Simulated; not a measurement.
# ScO2Rb, r2SCAN: a self-consistent calculation at fixed positions

Program: an electronic-structure code (development build), plane waves with its own PAW datasets. The cell is a known structure type with other elements put in, then strained and with its atoms displaced. It was generated, and needn't be a real material.

## Input

Lengths are in Å, energies in eV and positions fractional. Keys for the starting density, mixing and convergence are left out.

```yaml
crystal:
  lattice:
    - [3.496331, 0.023973, -0.0044]
    - [-1.727404, 2.946721, -0.01421]
    - [-1.749339, 0.939392, 6.162135]
  atoms:
    - { symbol: Sc, position: [0.521624, 0.483602, 0.500637] }
    - { symbol: O, position: [0.211146, 0.704155, 0.656356] }
    - { symbol: O, position: [0.843002, 0.241747, 0.351937] }
    - { symbol: Rb, position: [0.039901, 0.023703, 0.998921] }
kpoints:
  mp_grid: { grid: [6, 6, 3], shift: [0.0, 0.5, 0.0] }
magnetization:
  spin_polarized: false
scf:
  occupations: { method: fermi_dirac }
  lower_state_search: "off"
hamiltonian:
  pseudopotentials: { kind: paw }
  xc: r2scan
basis:
  ecutwfc: 500
```

## Result

- Free energy: -6561.6124 eV per cell, -1640.4031 eV per atom (its zero depends on the PAW datasets)
- Energy extrapolated to zero smearing: -6561.6124 eV per cell
- Valence electrons: 32
- k-points at the start of the run: 54
- Spin: not polarised

Electrons near each atom are the smooth valence density's integral over a sphere (radii in Å: Sc 1.40, O 0.95, Rb 1.40). The spheres may overlap, only waves up to 11 Å⁻¹ are summed, and the values aren't ionic charges.

| Atom | Electrons |
|---|---|
| Sc 1 | 9.70 |
| O 2 | 5.69 |
| O 3 | 5.70 |
| Rb 4 | 7.53 |

Long-wave Fourier components of the smooth valence density, as the integral over the cell of the density times exp(-iG·r), in electrons:

| h k l | d, Å | Re | Im |
|---|---|---|---|
| 0 0 1 | 6.165 | -8.75 | 0.26 |
| 0 0 2 | 3.083 | 7.49 | 0.17 |
| 1 0 0 | 2.985 | 1.56 | -0.82 |
| 1 -1 -1 | 2.952 | 0.83 | 0.10 |
| 0 1 0 | 2.926 | -3.11 | -1.40 |
| 1 0 -1 | 2.885 | 1.08 | -0.53 |
| 1 -1 0 | 2.849 | 1.64 | 1.03 |
| 0 1 1 | 2.809 | 3.16 | -0.90 |
| 1 0 1 | 2.524 | 12.5 | -2.35 |
| 1 -1 -2 | 2.508 | 12.9 | -2.95 |
| 0 1 -1 | 2.505 | 15.4 | 1.46 |
| 1 0 -2 | 2.352 | 3.08 | -0.72 |
| 1 -1 1 | 2.330 | 3.31 | -1.15 |
| 0 1 2 | 2.298 | 4.76 | 0.01 |

This state isn't known to be the ground state.
